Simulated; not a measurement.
# LaCu2, a composed functional: a self-consistent calculation at fixed positions

Program: an electronic-structure code (development build), plane waves with its own PAW datasets. The cell is a slab in vacuum. It was generated, and needn't be a real material.

## Input

Lengths are in Å, energies in eV and positions fractional. Keys for the starting density, mixing and convergence are left out.

```yaml
crystal:
  lattice:
    - [3.796192, 0.0, 0.0]
    - [0.001945, 4.295074, 0.0]
    - [0.0, 0.0, 12.482737]
  atoms:
    - { symbol: La, position: [0.980112, 0.119523, 0.059793] }
    - { symbol: Cu, position: [0.487022, 0.594145, 0.15986] }
    - { symbol: Cu, position: [0.470475, 0.080634, 0.251803] }
kpoints:
  mp_grid: { grid: [5, 4, 1], shift: [0.5, 0.5, 0.0] }
magnetization:
  spin_polarized: false
scf:
  occupations: { method: gaussian, width: 0.0444 }
  lower_state_search: "off"
hamiltonian:
  pseudopotentials: { kind: paw }
  xc: { exchange: r2scan, correlation: pbesol }
basis:
  ecutwfc: 500
```

## Result

- Free energy: -19544.2007 eV per cell, -6514.7336 eV per atom (its zero depends on the PAW datasets)
- Energy extrapolated to zero smearing: -19544.2005 eV per cell
- Valence electrons: 49
- k-points at the start of the run: 10
- Spin: not polarised

Electrons near each atom are the smooth valence density's integral over a sphere (radii in Å: La 1.40, Cu 1.40). The spheres may overlap, only waves up to 11 Å⁻¹ are summed, and the values aren't ionic charges.

| Atom | Electrons |
|---|---|
| La 1 | 8.16 |
| Cu 2 | 18.43 |
| Cu 3 | 18.29 |

Long-wave Fourier components of the smooth valence density, as its integral over the cell times exp(-iG·r), in electrons:

| h k l | d, Å | Re | Im |
|---|---|---|---|
| 0 0 1 | 12.483 | 19.3 | -38.3 |
| 0 0 2 | 6.241 | -19.2 | -21.6 |
| 0 1 0 | 4.295 | 5.04 | -2.88 |
| 0 0 3 | 4.161 | -13.1 | 8.59 |
| 0 1 1 | 4.061 | -5.23 | -3.10 |
| 0 1 -1 | 4.061 | -1.74 | 5.71 |
| 1 0 0 | 3.796 | -26.3 | -3.57 |
| 1 0 1 | 3.632 | -7.42 | 26.6 |
| 1 0 -1 | 3.632 | 0.05 | -26.8 |
| 0 1 2 | 3.538 | 0.00 | 10.8 |
| 0 1 -2 | 3.538 | -11.1 | -7.85 |
| 1 0 2 | 3.243 | 23.6 | 14.0 |
| 1 0 -2 | 3.243 | 25.0 | -6.66 |
| 0 0 4 | 3.121 | 5.75 | 6.47 |

This state isn't known to be the ground state.
